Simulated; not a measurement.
# SrCl2, PBE: a self-consistent calculation at fixed positions

Program: an electronic-structure code (development build), plane waves with its own PAW datasets. The system is an isolated atom, molecule or cluster in a periodic box.

## Input

Lengths are in Å, energies in eV and positions fractional. Keys for the starting density, mixing and convergence are left out.

```yaml
crystal:
  lattice:
    - [11.059171, 0.0, 0.0]
    - [0.0, 9.166495, 0.0]
    - [0.0, 0.0, 9.121605]
  atoms:
    - { symbol: Sr, position: [0.442623534, 0.607651252, 0.543176279] }
    - { symbol: Cl, position: [0.32520187, 0.392348748, 0.394279636] }
    - { symbol: Cl, position: [0.67479813, 0.530474908, 0.605720364] }
kpoints:
  mp_grid: { grid: [1, 1, 1], shift: [0.0, 0.0, 0.0] }
magnetization:
  spin_polarized: false
scf:
  occupations: { method: gaussian, width: 0.0536 }
  lower_state_search: "off"
hamiltonian:
  pseudopotentials: { kind: paw }
  xc: pbe
basis:
  ecutwfc: 420
```

## Result

- Free energy: -5707.7286 eV per cell, -1902.5762 eV per atom (its zero depends on the PAW datasets)
- Energy extrapolated to zero smearing: -5707.7286 eV per cell
- Valence electrons: 24
- k-points at the start of the run: 1
- Spin: not polarised

Electrons near each atom are the smooth valence density's integral over a sphere (radii in Å: Sr 1.40, Cl 1.28). The spheres may overlap, only waves up to 11 Å⁻¹ are summed, and the values aren't ionic charges.

| Atom | Electrons |
|---|---|
| Sr 1 | 7.98 |
| Cl 2 | 6.18 |
| Cl 3 | 6.17 |

Long-wave Fourier components of the smooth valence density, as its integral over the cell times exp(-iG·r), in electrons:

| h k l | d, Å | Re | Im |
|---|---|---|---|
| 1 0 0 | 11.059 | -14.4 | -2.90 |
| 0 1 0 | 9.166 | -18.7 | 2.06 |
| 0 0 1 | 9.122 | -18.9 | 2.18 |
| 1 1 0 | 7.057 | 7.95 | -2.18 |
| 1 -1 0 | 7.057 | 14.2 | 4.21 |
| 1 0 1 | 7.037 | 5.28 | 0.68 |
| 1 0 -1 | 7.037 | 18.3 | 4.63 |
| 0 1 1 | 6.466 | 10.2 | -4.70 |
| 0 1 -1 | 6.466 | 19.1 | -0.04 |
| 1 1 1 | 5.582 | 0.82 | 5.50 |
| 1 1 -1 | 5.582 | -14.9 | -1.56 |
| 1 -1 1 | 5.582 | -8.17 | -4.26 |
| 1 -1 -1 | 5.582 | -13.7 | -4.24 |
| 2 0 0 | 5.530 | -1.55 | 4.60 |

This state isn't known to be the ground state.
